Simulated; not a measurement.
# Ga4S4, r2SCAN: a self-consistent calculation at fixed positions

Program: an electronic-structure code (development build), plane waves with its own PAW datasets. The cell is strained, with displaced atoms. It was generated, and needn't be a real material.

## Input

Lengths are in Å, energies in eV and positions fractional. Keys for the starting density, mixing and convergence are left out.

```yaml
crystal:
  lattice:
    - [1.759713, 3.061301, -0.025099]
    - [-1.824274, 3.098576, 0.003312]
    - [-0.122837, -0.054385, 15.445643]
  atoms:
    - { symbol: Ga, position: [0.293757, 0.35175, 0.16695] }
    - { symbol: Ga, position: [0.669796, 0.611801, 0.68352] }
    - { symbol: Ga, position: [0.298476, 0.335822, 0.334629] }
    - { symbol: Ga, position: [0.750116, 0.673235, 0.831997] }
    - { symbol: S, position: [0.34394, 0.297469, 0.601916] }
    - { symbol: S, position: [0.71492, 0.617568, 0.095637] }
    - { symbol: S, position: [0.319296, 0.344094, 0.89918] }
    - { symbol: S, position: [0.643018, 0.739508, 0.418096] }
kpoints:
  mp_grid: { grid: [6, 6, 2], shift: [0.5, 0.0, 0.5] }
magnetization:
  spin_polarized: false
scf:
  occupations: { method: fermi_dirac, width: 0.0413 }
  lower_state_search: "off"
hamiltonian:
  pseudopotentials: { kind: paw }
  xc: r2scan
basis:
  ecutwfc: 500
```

## Result

- Free energy: -18788.8230 eV per cell, -2348.6029 eV per atom (its zero depends on the PAW datasets)
- Energy extrapolated to zero smearing: -18788.8230 eV per cell
- Valence electrons: 76
- k-points at the start of the run: 36
- Spin: not polarised

Electrons near each atom are the smooth valence density's integral over a sphere (radii in Å: Ga 1.40, S 1.32). The spheres may overlap, only waves up to 11 Å⁻¹ are summed, and the values aren't ionic charges.

| Atom | Electrons |
|---|---|
| Ga 1 | 12.28 |
| Ga 2 | 12.14 |
| Ga 3 | 12.03 |
| Ga 4 | 12.48 |
| S 5 | 5.31 |
| S 6 | 5.49 |
| S 7 | 5.56 |
| S 8 | 5.31 |

Long-wave Fourier components of the smooth valence density, as the integral over the cell of the density times exp(-iG·r), in electrons:

| h k l | d, Å | Re | Im |
|---|---|---|---|
| 0 0 1 | 15.444 | 0.73 | 1.47 |
| 0 0 2 | 7.722 | -18.5 | 1.09 |
| 0 0 3 | 5.148 | -1.58 | -4.38 |
| 0 0 4 | 3.861 | -26.4 | 2.21 |
| 0 1 0 | 3.126 | -26.5 | -1.51 |
| 0 0 5 | 3.089 | -2.97 | 1.65 |
| 1 1 0 | 3.079 | -28.4 | 1.13 |
| 0 1 1 | 3.070 | -22.1 | -0.22 |
| 1 0 0 | 3.069 | -14.8 | -0.30 |
| 0 1 -1 | 3.058 | 18.6 | 2.74 |
| 1 1 -1 | 3.024 | -21.3 | 0.22 |
| 1 0 -1 | 3.020 | 28.1 | 1.36 |
| 1 1 1 | 3.016 | 17.0 | 2.70 |
| 1 0 1 | 3.000 | -21.8 | 1.48 |

This state isn't known to be the ground state.
